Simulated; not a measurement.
# Nd3Ge4Li4, r2SCAN: a self-consistent calculation at fixed positions

Program: an electronic-structure code (development build), plane waves with its own PAW datasets. The cell matches entry 4328551 of the Crystallography Open Database, at 0.976 times its volume per atom.

## Input

Lengths are in Å, energies in eV and positions fractional. Keys for the starting density, mixing and convergence are left out.

```yaml
crystal:
  lattice:
    - [-2.18779193, 3.37208966, 7.26437374]
    - [2.18779193, -3.37208966, 7.26437374]
    - [2.18779193, 3.37208966, -7.26437374]
  atoms:
    - { symbol: Nd, position: [0.0, 0.0, 0.0] }
    - { symbol: Nd, position: [0.36891, 0.86891, 0.5] }
    - { symbol: Nd, position: [0.63109, 0.13109, 0.5] }
    - { symbol: Ge, position: [0.68484, 0.5, 0.18484] }
    - { symbol: Ge, position: [0.31516, 0.5, 0.81516] }
    - { symbol: Ge, position: [0.21344, 0.21344, 0.0] }
    - { symbol: Ge, position: [0.78656, 0.78656, 0.0] }
    - { symbol: Li, position: [0.6357, 0.3285, 0.3072] }
    - { symbol: Li, position: [0.0213, 0.3285, 0.6928] }
    - { symbol: Li, position: [0.3643, 0.6715, 0.6928] }
    - { symbol: Li, position: [0.9787, 0.6715, 0.3072] }
kpoints:
  mp_grid: { grid: [3, 4, 5], shift: [0.5, 0.5, 0.0] }
magnetization:
  spin_polarized: false
scf:
  occupations: { method: fermi_dirac }
  lower_state_search: standard
hamiltonian:
  pseudopotentials: { kind: paw }
  xc: r2scan
basis:
  ecutwfc: 500
```

## Result

- Free energy: -40067.1627 eV per cell, -3642.4693 eV per atom (its zero depends on the PAW datasets)
- Energy extrapolated to zero smearing: -40066.6152 eV per cell
- Valence electrons: 110
- k-points at the start of the run: 30
- Spin: not polarised

Electrons near each atom are the smooth valence density's integral over a sphere (radii in Å: Nd 1.40, Ge 1.40, Li 1.40). The spheres may overlap, only waves up to 11 Å⁻¹ are summed, and the values aren't ionic charges.

| Atom | Electrons |
|---|---|
| Nd 1 | 11.47 |
| Nd 2 | 11.54 |
| Nd 3 | 11.54 |
| Ge 4 | 13.14 |
| Ge 5 | 13.14 |
| Ge 6 | 13.04 |
| Ge 7 | 13.04 |
| Li 8 | 3.00 |
| Li 9 | 3.00 |
| Li 10 | 3.00 |
| Li 11 | 3.00 |

Long-wave Fourier components of the smooth valence density, as its integral over the cell times exp(-iG·r), in electrons:

| h k l | d, Å | Re | Im |
|---|---|---|---|
| 1 1 -1 | 7.264 | 6.85 | 0.00 |
| 0 1 -1 | 6.117 | -6.63 | 0.00 |
| 1 0 0 | 6.117 | -6.62 | 0.00 |
| 1 0 -1 | 4.190 | -0.42 | 0.00 |
| 0 1 0 | 4.190 | -0.42 | 0.00 |
| 1 2 -2 | 3.934 | -4.04 | 0.00 |
| 2 1 -1 | 3.934 | -4.03 | 0.00 |
| 0 0 1 | 3.671 | 19.3 | 0.00 |
| 1 -1 0 | 3.671 | 19.3 | 0.00 |
| 2 2 -2 | 3.632 | 23.5 | 0.00 |
| 1 -1 1 | 3.372 | 22.9 | 0.00 |
| 1 1 -2 | 3.276 | -0.38 | 0.00 |
| 1 1 0 | 3.276 | -0.38 | 0.00 |
| 2 0 -1 | 3.276 | -0.39 | 0.00 |

This state isn't known to be the ground state.
